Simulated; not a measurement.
# Ca2Sn2O6, a composed functional: a self-consistent calculation at fixed positions

Program: an electronic-structure code (development build), plane waves with its own PAW datasets. The cell matches entry 1004022 of the Crystallography Open Database, at 0.995 times its volume per atom.

## Input

Lengths are in Å, energies in eV and positions fractional. Keys for the starting density, mixing and convergence are left out.

```yaml
crystal:
  lattice:
    - [5.98963565, 0.0, 0.0]
    - [3.48499963, 4.87139064, 0.0]
    - [3.48499963, 1.79181947, 4.52988158]
  atoms:
    - { symbol: Ca, position: [0.367, 0.367, 0.367] }
    - { symbol: Ca, position: [0.633, 0.633, 0.633] }
    - { symbol: Sn, position: [0.1553, 0.1553, 0.1553] }
    - { symbol: Sn, position: [0.8447, 0.8447, 0.8447] }
    - { symbol: O, position: [0.553, 0.96, 0.2] }
    - { symbol: O, position: [0.2, 0.553, 0.96] }
    - { symbol: O, position: [0.96, 0.2, 0.553] }
    - { symbol: O, position: [0.447, 0.04, 0.8] }
    - { symbol: O, position: [0.8, 0.447, 0.04] }
    - { symbol: O, position: [0.04, 0.8, 0.447] }
kpoints:
  mp_grid: { grid: [4, 4, 4], shift: [0.0, 0.0, 0.0] }
magnetization:
  spin_polarized: false
scf:
  occupations: { method: gaussian, width: 0.0504 }
  lower_state_search: "off"
hamiltonian:
  pseudopotentials: { kind: paw }
  xc:
    exchange: { pbe: { weight: 1.0, kappa: 1.047, mu: 0.2032 } }
    correlation: pbe
basis:
  ecutwfc: 420
```

## Result

- Free energy: -19064.2949 eV per cell, -1906.4295 eV per atom (its zero depends on the PAW datasets)
- Energy extrapolated to zero smearing: -19064.2949 eV per cell
- Valence electrons: 84
- k-points at the start of the run: 14
- Spin: not polarised

Electrons near each atom are the smooth valence density's integral over a sphere (radii in Å: Ca 1.40, Sn 1.40, O 0.95). The spheres may overlap, only waves up to 11 Å⁻¹ are summed, and the values aren't ionic charges.

| Atom | Electrons |
|---|---|
| Ca 1 | 8.59 |
| Ca 2 | 8.59 |
| Sn 3 | 12.97 |
| Sn 4 | 12.97 |
| O 5 | 5.77 |
| O 6 | 5.77 |
| O 7 | 5.77 |
| O 8 | 5.77 |
| O 9 | 5.77 |
| O 10 | 5.77 |

Long-wave Fourier components of the smooth valence density, as its integral over the cell times exp(-iG·r), in electrons:

| h k l | d, Å | Re | Im |
|---|---|---|---|
| 1 1 1 | 5.087 | -16.7 | 0.00 |
| 0 0 1 | 4.530 | 5.48 | 0.00 |
| 0 1 0 | 4.530 | 5.48 | 0.00 |
| 1 0 0 | 4.530 | 5.48 | 0.00 |
| 0 1 1 | 4.029 | -13.4 | 0.00 |
| 1 0 1 | 4.029 | -13.4 | 0.00 |
| 1 1 0 | 4.029 | -13.4 | 0.00 |
| 1 1 2 | 2.973 | -19.9 | 0.00 |
| 2 1 1 | 2.973 | -19.9 | 0.00 |
| 1 2 1 | 2.973 | -19.9 | 0.00 |
| 0 1 -1 | 2.739 | 13.6 | 0.00 |
| 1 0 -1 | 2.739 | 13.6 | 0.00 |
| 1 -1 0 | 2.739 | 13.6 | 0.00 |
| 1 2 2 | 2.567 | 6.32 | 0.00 |

This state isn't known to be the ground state.
